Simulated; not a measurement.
# LuMn6Ge6, PBE: a self-consistent calculation at fixed positions

Program: an electronic-structure code (development build), plane waves with its own PAW datasets. The cell is strained, with displaced atoms. It was generated, and needn't be a real material.

## Input

Lengths are in Å, energies in eV and positions fractional. Keys for the starting density, mixing and convergence are left out.

```yaml
crystal:
  lattice:
    - [2.695413, 4.585705, -0.008951]
    - [-2.562291, 4.508847, -0.046025]
    - [0.057869, -0.049543, 8.161009]
  atoms:
    - { symbol: Lu, position: [0.982962, 0.008554, 0.005461] }
    - { symbol: Mn, position: [0.527697, 0.43589, 0.250587] }
    - { symbol: Mn, position: [0.49426, 0.041072, 0.258367] }
    - { symbol: Mn, position: [0.999907, 0.489034, 0.271633] }
    - { symbol: Mn, position: [0.991049, 0.49619, 0.75019] }
    - { symbol: Mn, position: [0.499447, 0.987976, 0.760995] }
    - { symbol: Mn, position: [0.479757, 0.496993, 0.734932] }
    - { symbol: Ge, position: [0.35703, 0.32816, 0.49887] }
    - { symbol: Ge, position: [0.636141, 0.73445, 0.509503] }
    - { symbol: Ge, position: [0.299051, 0.352154, 0.997391] }
    - { symbol: Ge, position: [0.650145, 0.672811, 0.967735] }
    - { symbol: Ge, position: [0.988769, 0.008118, 0.311449] }
    - { symbol: Ge, position: [0.013209, 0.008722, 0.676257] }
kpoints:
  mp_grid: { grid: [4, 4, 3], shift: [0.0, 0.5, 0.5] }
magnetization:
  spin_polarized: false
scf:
  occupations: { method: fermi_dirac }
  lower_state_search: "off"
hamiltonian:
  pseudopotentials: { kind: paw }
  xc: pbe
basis:
  ecutwfc: 420
```

## Result

- Free energy: -63894.9710 eV per cell, -4914.9978 eV per atom (its zero depends on the PAW datasets)
- Energy extrapolated to zero smearing: -63894.6226 eV per cell
- Valence electrons: 199
- k-points at the start of the run: 24
- Spin: not polarised

Electrons near each atom are the smooth valence density's integral over a sphere (radii in Å: Lu 1.40, Mn 1.40, Ge 1.40). The spheres may overlap, only waves up to 11 Å⁻¹ are summed, and the values aren't ionic charges.

| Atom | Electrons |
|---|---|
| Lu 1 | 23.06 |
| Mn 2 | 14.91 |
| Mn 3 | 15.02 |
| Mn 4 | 14.69 |
| Mn 5 | 14.81 |
| Mn 6 | 15.02 |
| Mn 7 | 14.84 |
| Ge 8 | 13.31 |
| Ge 9 | 13.15 |
| Ge 10 | 13.21 |
| Ge 11 | 13.33 |
| Ge 12 | 13.13 |
| Ge 13 | 13.00 |

Long-wave Fourier components of the smooth valence density, as its integral over the cell times exp(-iG·r), in electrons:

| h k l | d, Å | Re | Im |
|---|---|---|---|
| 0 0 1 | 8.160 | 9.29 | 2.40 |
| 1 0 0 | 4.609 | -6.40 | 0.90 |
| 1 1 0 | 4.546 | -5.96 | 5.61 |
| 0 1 0 | 4.493 | 0.25 | -8.72 |
| 0 0 2 | 4.080 | -23.2 | 5.20 |
| 1 0 1 | 4.024 | 16.3 | -1.83 |
| 1 0 -1 | 4.002 | 12.4 | 3.74 |
| 1 1 -1 | 3.992 | 2.78 | 1.40 |
| 0 1 -1 | 3.967 | 19.8 | 2.22 |
| 1 1 1 | 3.950 | 20.3 | -4.37 |
| 0 1 1 | 3.906 | -3.42 | -3.57 |
| 1 0 2 | 3.065 | 1.62 | -2.87 |
| 1 1 -2 | 3.055 | 3.67 | 10.2 |
| 0 1 -2 | 3.049 | 10.7 | 10.6 |

This state isn't known to be the ground state.
